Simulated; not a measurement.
# Ni2TaO3, PBE with spin-orbit coupling: a self-consistent calculation at fixed positions

Program: an electronic-structure code (development build), plane waves with its own PAW datasets. The cell is a known structure type with other elements put in, at an estimated volume. It was generated, and needn't be a real material.

## Input

Lengths are in Å, energies in eV and positions fractional. Keys for the starting density, mixing and convergence are left out.

```yaml
crystal:
  lattice:
    - [2.563648, 4.440368, 0.0]
    - [-2.563648, 4.440368, 0.0]
    - [0.0, 0.0, 3.447748]
  atoms:
    - { symbol: Ni, position: [0.3333, 0.3334, 0.5], spin: 2, spin_axis: [0.0, 0.0, 1.0] }
    - { symbol: Ni, position: [0.6666, 0.6667, 0.5], spin: -2, spin_axis: [0.0, 0.0, 1.0] }
    - { symbol: Ta, position: [0.0, 0.0, 0.0] }
    - { symbol: O, position: [0.5, 0.5, 0.0] }
    - { symbol: O, position: [0.5, 0.0, 0.0] }
    - { symbol: O, position: [0.0, 0.5, 0.0] }
kpoints:
  mp_grid: { grid: [4, 4, 5], shift: [0.0, 0.0, 0.5] }
magnetization:
  noncollinear: true
  spin_orbit: true
scf:
  occupations: { method: fermi_dirac }
hamiltonian:
  pseudopotentials: { kind: paw_fr }
  xc: pbe
basis:
  ecutwfc: 420
```

## Result

- Free energy: -23330.3644 eV per cell, -3888.3941 eV per atom (its zero depends on the PAW datasets)
- Energy extrapolated to zero smearing: -23330.2539 eV per cell
- Valence electrons: 67
- k-points at the start of the run: 30
- Spin: spinor wavefunctions
- Total spin moment of the cell: about (0.0, 0.0, 0.0) μB

Electrons near each atom are the smooth valence density's integral over a sphere (radii in Å: Ni 1.38, Ta 1.40, O 0.95). The spheres may overlap, only waves up to 11 Å⁻¹ are summed, and the values aren't ionic charges. The spin moments are the program's own, under a smooth weight round each atom that overlaps its neighbours', so an atom can show some of a neighbour's spin and they needn't add up to the total.

| Atom | Electrons | Spin moment (x, y, z), μB |
|---|---|---|
| Ni 1 | 17.09 | 0.00, 0.00, 0.92 |
| Ni 2 | 17.09 | 0.00, 0.00, -0.92 |
| Ta 3 | 10.40 | 0.00, 0.00, 0.00 |
| O 4 | 5.48 | 0.00, 0.00, 0.00 |
| O 5 | 5.48 | 0.00, 0.00, 0.00 |
| O 6 | 5.48 | 0.00, 0.00, 0.00 |

Long-wave Fourier components of the smooth valence density, as its integral over the cell times exp(-iG·r), in electrons:

| h k l | d, Å | Re | Im |
|---|---|---|---|
| 0 1 0 | 4.440 | -11.8 | 0.00 |
| 1 0 0 | 4.440 | -11.8 | 0.00 |
| 1 1 0 | 4.440 | -11.8 | 0.00 |
| 0 0 1 | 3.448 | -7.19 | 0.00 |
| 0 1 1 | 2.723 | 14.3 | 0.00 |
| 0 1 -1 | 2.723 | 14.3 | 0.00 |
| 1 0 1 | 2.723 | 14.3 | 0.00 |
| 1 0 -1 | 2.723 | 14.3 | 0.00 |
| 1 1 1 | 2.723 | 14.3 | 0.00 |
| 1 1 -1 | 2.723 | 14.3 | 0.00 |
| 1 -1 0 | 2.564 | 26.3 | 0.02 |
| 1 2 0 | 2.564 | 26.3 | -0.01 |
| 2 1 0 | 2.564 | 26.3 | 0.01 |
| 0 2 0 | 2.220 | 3.07 | 0.01 |

This state isn't known to be the ground state.
